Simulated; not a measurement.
# SnGa3CaBaO8, PBEsol: a self-consistent calculation at fixed positions

Program: an electronic-structure code (development build), plane waves with its own PAW datasets. The cell is a crystal's, with a point defect. It was generated, and needn't be a real material.

## Input

Lengths are in Å, energies in eV and positions fractional. Keys for the starting density, mixing and convergence are left out.

```yaml
crystal:
  lattice:
    - [-0.040309, 0.001524, 5.289279]
    - [4.215422, -4.781443, 2.61105]
    - [4.376312, 4.889519, -2.675511]
  atoms:
    - { symbol: Sn, position: [0.660823, 0.10195, 0.46001] }
    - { symbol: Ga, position: [0.281538, 0.860073, 0.523254] }
    - { symbol: Ga, position: [0.618397, 0.528302, 0.850532] }
    - { symbol: Ga, position: [0.337128, 0.44127, 0.147323] }
    - { symbol: Ca, position: [0.887768, 0.514213, 0.503929] }
    - { symbol: Ba, position: [0.982557, 0.008965, 0.003558] }
    - { symbol: O, position: [0.248643, 0.132098, 0.462396] }
    - { symbol: O, position: [0.918462, 0.883122, 0.532205] }
    - { symbol: O, position: [0.247238, 0.566339, 0.868462] }
    - { symbol: O, position: [0.95724, 0.462679, 0.146245] }
    - { symbol: O, position: [0.377974, 0.652642, 0.32379] }
    - { symbol: O, position: [0.718027, 0.35649, 0.679235] }
    - { symbol: O, position: [0.607172, 0.166087, 0.196137] }
    - { symbol: O, position: [0.557812, 0.785464, 0.804772] }
kpoints:
  mp_grid: { grid: [4, 3, 3], shift: [0.0, 0.5, 0.5] }
magnetization:
  spin_polarized: false
scf:
  occupations: { method: fermi_dirac }
  lower_state_search: "off"
hamiltonian:
  pseudopotentials: { kind: paw }
  xc: pbesol
total_charge: 1
basis:
  ecutwfc: 420
```

## Result

- Free energy: -29334.2731 eV per cell, -2095.3052 eV per atom (its zero depends on the PAW datasets)
- Energy extrapolated to zero smearing: -29334.2729 eV per cell
- Valence electrons: 120
- k-points at the start of the run: 19
- Spin: not polarised

Electrons near each atom are the smooth valence density's integral over a sphere (radii in Å: Sn 1.40, Ga 1.40, Ca 1.40, Ba 1.40, O 0.95). The spheres may overlap, only waves up to 11 Å⁻¹ are summed, and the values aren't ionic charges.

| Atom | Electrons |
|---|---|
| Sn 1 | 13.51 |
| Ga 2 | 12.82 |
| Ga 3 | 13.93 |
| Ga 4 | 13.01 |
| Ca 5 | 8.39 |
| Ba 6 | 7.28 |
| O 7 | 5.58 |
| O 8 | 5.96 |
| O 9 | 5.55 |
| O 10 | 5.54 |
| O 11 | 5.80 |
| O 12 | 5.88 |
| O 13 | 5.69 |
| O 14 | 5.65 |

Long-wave Fourier components of the smooth valence density, as its integral over the cell times exp(-iG·r), in electrons:

| h k l | d, Å | Re | Im |
|---|---|---|---|
| 0 0 1 | 6.503 | -14.9 | -1.57 |
| 0 1 0 | 6.343 | -11.8 | 1.54 |
| 0 1 -1 | 4.835 | -10.4 | 0.12 |
| 1 0 0 | 4.642 | -13.7 | 2.05 |
| 1 1 -1 | 4.638 | -17.1 | -0.76 |
| 1 0 -1 | 4.534 | 10.4 | -0.22 |
| 1 1 0 | 4.473 | 18.6 | 1.25 |
| 0 1 1 | 4.295 | -36.4 | -6.03 |
| 1 1 -2 | 3.328 | -12.3 | -4.73 |
| 1 0 1 | 3.306 | -14.8 | -3.80 |
| 1 -1 0 | 3.287 | -7.39 | -0.23 |
| 1 2 -1 | 3.261 | -8.15 | -3.67 |
| 0 0 2 | 3.252 | 14.5 | 1.49 |
| 1 0 -2 | 3.192 | 20.8 | 7.94 |

This state isn't known to be the ground state.
